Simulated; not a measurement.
# LiRhF6, PBEsol with spin-orbit coupling: a self-consistent calculation at fixed positions

Program: an electronic-structure code (development build), plane waves with its own PAW datasets. The cell matches entry 1531406 of the Crystallography Open Database, at 1.002 times its volume per atom.

## Input

Lengths are in Å, energies in eV and positions fractional. Keys for the starting density, mixing and convergence are left out.

```yaml
crystal:
  lattice:
    - [2.511394, 4.349858, 0.0]
    - [-2.511394, 4.349858, 0.0]
    - [0.0, -2.899905, 4.521947]
  atoms:
    - { symbol: Li, position: [0.5, 0.5, 0.5] }
    - { symbol: Rh, position: [0.0, 0.0, 0.0], spin: 1, spin_axis: [0.0, -0.53983, 0.84178] }
    - { symbol: F, position: [0.2352, 0.8902, 0.7615] }
    - { symbol: F, position: [0.6361, 0.2352, 0.7615] }
    - { symbol: F, position: [0.8902, 0.6361, 0.7615] }
    - { symbol: F, position: [0.7648, 0.1098, 0.2385] }
    - { symbol: F, position: [0.3639, 0.7648, 0.2385] }
    - { symbol: F, position: [0.1098, 0.3639, 0.2385] }
kpoints:
  mp_grid: { grid: [4, 4, 4], shift: [0.0, 0.0, 0.0] }
magnetization:
  noncollinear: true
  spin_orbit: true
scf:
  occupations: { method: fermi_dirac, width: 0.0377 }
hamiltonian:
  pseudopotentials: { kind: paw_fr }
  xc: pbesol
basis:
  ecutwfc: 420
```

## Result

- Free energy: -11344.1134 eV per cell, -1418.0142 eV per atom (its zero depends on the PAW datasets)
- Energy extrapolated to zero smearing: -11344.0996 eV per cell
- Valence electrons: 62
- k-points at the start of the run: 36
- Spin: spinor wavefunctions
- Total spin moment of the cell: about (0.0, 0.0, 1.9) μB

Electrons near each atom are the smooth valence density's integral over a sphere (radii in Å: Li 1.40, Rh 1.40, F 0.96). The spheres may overlap, only waves up to 11 Å⁻¹ are summed, and the values aren't ionic charges. The spin moments are the program's own, under a smooth weight round each atom that overlaps its neighbours', so an atom can show some of a neighbour's spin and they needn't add up to the total.

| Atom | Electrons | Spin moment (x, y, z), μB |
|---|---|---|
| Li 1 | 3.26 | 0.00, 0.00, 0.02 |
| Rh 2 | 17.54 | 0.00, -0.01, 1.05 |
| F 3 | 6.68 | 0.00, 0.00, 0.21 |
| F 4 | 6.68 | 0.00, 0.00, 0.21 |
| F 5 | 6.68 | 0.00, 0.00, 0.21 |
| F 6 | 6.68 | 0.00, 0.00, 0.21 |
| F 7 | 6.68 | 0.00, 0.00, 0.21 |
| F 8 | 6.68 | 0.00, 0.00, 0.21 |

Long-wave Fourier components of the smooth valence density, as its integral over the cell times exp(-iG·r), in electrons:

| h k l | d, Å | Re | Im |
|---|---|---|---|
| 0 0 1 | 4.522 | 13.7 | 0.00 |
| 0 1 0 | 4.142 | 13.1 | 0.00 |
| 1 0 0 | 4.142 | 13.1 | 0.00 |
| 1 1 -1 | 4.142 | 13.1 | 0.00 |
| 0 1 -1 | 3.662 | 18.6 | 0.00 |
| 1 0 -1 | 3.662 | 18.6 | 0.00 |
| 1 1 0 | 3.662 | 18.6 | 0.00 |
| 0 1 1 | 2.675 | 7.20 | 0.00 |
| 1 0 1 | 2.675 | 7.20 | 0.00 |
| 1 1 -2 | 2.675 | 7.20 | 0.00 |
| 1 -1 0 | 2.511 | -3.07 | 0.00 |
| 1 2 -1 | 2.511 | -3.07 | 0.00 |
| 2 1 -1 | 2.511 | -3.07 | 0.00 |
| 0 1 -2 | 2.302 | 5.02 | 0.00 |

This state isn't known to be the ground state.
